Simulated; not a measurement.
# Bi2O4HoBr, a composed functional: a self-consistent calculation at fixed positions

Program: an electronic-structure code (development build), plane waves with its own PAW datasets. The cell matches entry 1526523 of the Crystallography Open Database, at 1.038 times its volume per atom.

## Input

Lengths are in Å, energies in eV and positions fractional. Keys for the starting density, mixing and convergence are left out.

```yaml
crystal:
  lattice:
    - [3.915442, 0.0, 0.0]
    - [0.0, 3.915442, 0.0]
    - [0.0, 0.0, 9.260332]
  atoms:
    - { symbol: Bi, position: [0.5, 0.5, 0.7284] }
    - { symbol: Bi, position: [0.5, 0.5, 0.2716] }
    - { symbol: O, position: [0.5, 0.0, 0.847] }
    - { symbol: O, position: [0.0, 0.5, 0.847] }
    - { symbol: O, position: [0.5, 0.0, 0.153] }
    - { symbol: O, position: [0.0, 0.5, 0.153] }
    - { symbol: Ho, position: [0.0, 0.0, 0.0] }
    - { symbol: Br, position: [0.0, 0.0, 0.5] }
kpoints:
  mp_grid: { grid: [5, 5, 2], shift: [0.5, 0.5, 0.0] }
magnetization:
  spin_polarized: false
scf:
  occupations: { method: fermi_dirac }
  lower_state_search: "off"
hamiltonian:
  pseudopotentials: { kind: paw }
  xc: { exchange: { slater: 0.15, b88: 0.85 }, correlation: lyp }
basis:
  ecutwfc: 420
```

## Result

- Free energy: -41047.8483 eV per cell, -5130.9810 eV per atom (its zero depends on the PAW datasets)
- Energy extrapolated to zero smearing: -41047.5493 eV per cell
- Valence electrons: 82
- k-points at the start of the run: 12
- Spin: not polarised

Electrons near each atom are the smooth valence density's integral over a sphere (radii in Å: Bi 1.40, O 0.95, Ho 1.40, Br 1.40). The spheres may overlap, only waves up to 11 Å⁻¹ are summed, and the values aren't ionic charges.

| Atom | Electrons |
|---|---|
| Bi 1 | 12.72 |
| Bi 2 | 12.72 |
| O 3 | 5.67 |
| O 4 | 5.67 |
| O 5 | 5.67 |
| O 6 | 5.67 |
| Ho 7 | 18.88 |
| Br 8 | 6.08 |

Long-wave Fourier components of the smooth valence density, as its integral over the cell times exp(-iG·r), in electrons:

| h k l | d, Å | Re | Im |
|---|---|---|---|
| 0 0 1 | 9.260 | 23.0 | 0.00 |
| 0 0 2 | 4.630 | -6.73 | 0.00 |
| 0 1 0 | 3.915 | 0.39 | 0.00 |
| 1 0 0 | 3.915 | 0.39 | 0.00 |
| 0 1 1 | 3.606 | 13.9 | 0.00 |
| 0 1 -1 | 3.606 | 13.9 | 0.00 |
| 1 0 1 | 3.606 | 13.9 | 0.00 |
| 1 0 -1 | 3.606 | 13.9 | 0.00 |
| 0 0 3 | 3.087 | -0.63 | 0.00 |
| 0 1 2 | 2.990 | 31.4 | 0.00 |
| 0 1 -2 | 2.990 | 31.4 | 0.00 |
| 1 0 2 | 2.990 | 31.4 | 0.00 |
| 1 0 -2 | 2.990 | 31.4 | 0.00 |
| 1 1 0 | 2.769 | 12.4 | 0.00 |

This state isn't known to be the ground state.
